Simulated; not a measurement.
# Mg2Ba2Si2, PBE: a self-consistent calculation at fixed positions

Program: an electronic-structure code (development build), plane waves with its own PAW datasets. The cell matches entry 9008329 of the Crystallography Open Database, at 1.007 times its volume per atom.

## Input

Lengths are in Å, energies in eV and positions fractional. Keys for the starting density, mixing and convergence are left out.

```yaml
crystal:
  lattice:
    - [4.620919, 0.0, 0.0]
    - [0.0, 4.620919, 0.0]
    - [0.0, 0.0, 7.88864]
  atoms:
    - { symbol: Mg, position: [0.0, 0.0, 0.0] }
    - { symbol: Mg, position: [0.5, 0.5, 0.0] }
    - { symbol: Ba, position: [0.5, 0.0, 0.661] }
    - { symbol: Ba, position: [0.0, 0.5, 0.339] }
    - { symbol: Si, position: [0.5, 0.0, 0.206] }
    - { symbol: Si, position: [0.0, 0.5, 0.794] }
kpoints:
  mp_grid: { grid: [4, 4, 3], shift: [0.0, 0.0, 0.0] }
magnetization:
  spin_polarized: false
scf:
  occupations: { method: fermi_dirac }
  lower_state_search: "off"
hamiltonian:
  pseudopotentials: { kind: paw }
  xc: pbe
basis:
  ecutwfc: 420
```

## Result

- Free energy: -17020.7286 eV per cell, -2836.7881 eV per atom (its zero depends on the PAW datasets)
- Energy extrapolated to zero smearing: -17020.7130 eV per cell
- Valence electrons: 48
- k-points at the start of the run: 12
- Spin: not polarised

Electrons near each atom are the smooth valence density's integral over a sphere (radii in Å: Mg 1.40, Ba 1.40, Si 1.40). The spheres may overlap, only waves up to 11 Å⁻¹ are summed, and the values aren't ionic charges.

| Atom | Electrons |
|---|---|
| Mg 1 | 8.96 |
| Mg 2 | 8.96 |
| Ba 3 | 7.39 |
| Ba 4 | 7.39 |
| Si 5 | 3.16 |
| Si 6 | 3.16 |

Long-wave Fourier components of the smooth valence density, as its integral over the cell times exp(-iG·r), in electrons:

| h k l | d, Å | Re | Im |
|---|---|---|---|
| 0 0 1 | 7.889 | 11.8 | 0.00 |
| 0 1 1 | 3.987 | 0.00 | 4.73 |
| 0 1 -1 | 3.987 | 0.00 | -4.73 |
| 1 0 1 | 3.987 | 0.00 | -4.73 |
| 1 0 -1 | 3.987 | 0.00 | 4.73 |
| 0 0 2 | 3.944 | 7.62 | 0.00 |
| 1 1 0 | 3.268 | 4.02 | 0.00 |
| 1 -1 0 | 3.268 | 4.02 | 0.00 |
| 1 1 1 | 3.019 | 17.4 | 0.00 |
| 1 1 -1 | 3.019 | 17.4 | 0.00 |
| 1 -1 1 | 3.019 | 17.4 | 0.00 |
| 1 -1 -1 | 3.019 | 17.4 | 0.00 |
| 0 1 2 | 3.000 | 0.00 | -7.27 |
| 0 1 -2 | 3.000 | 0.00 | 7.27 |

This state isn't known to be the ground state.
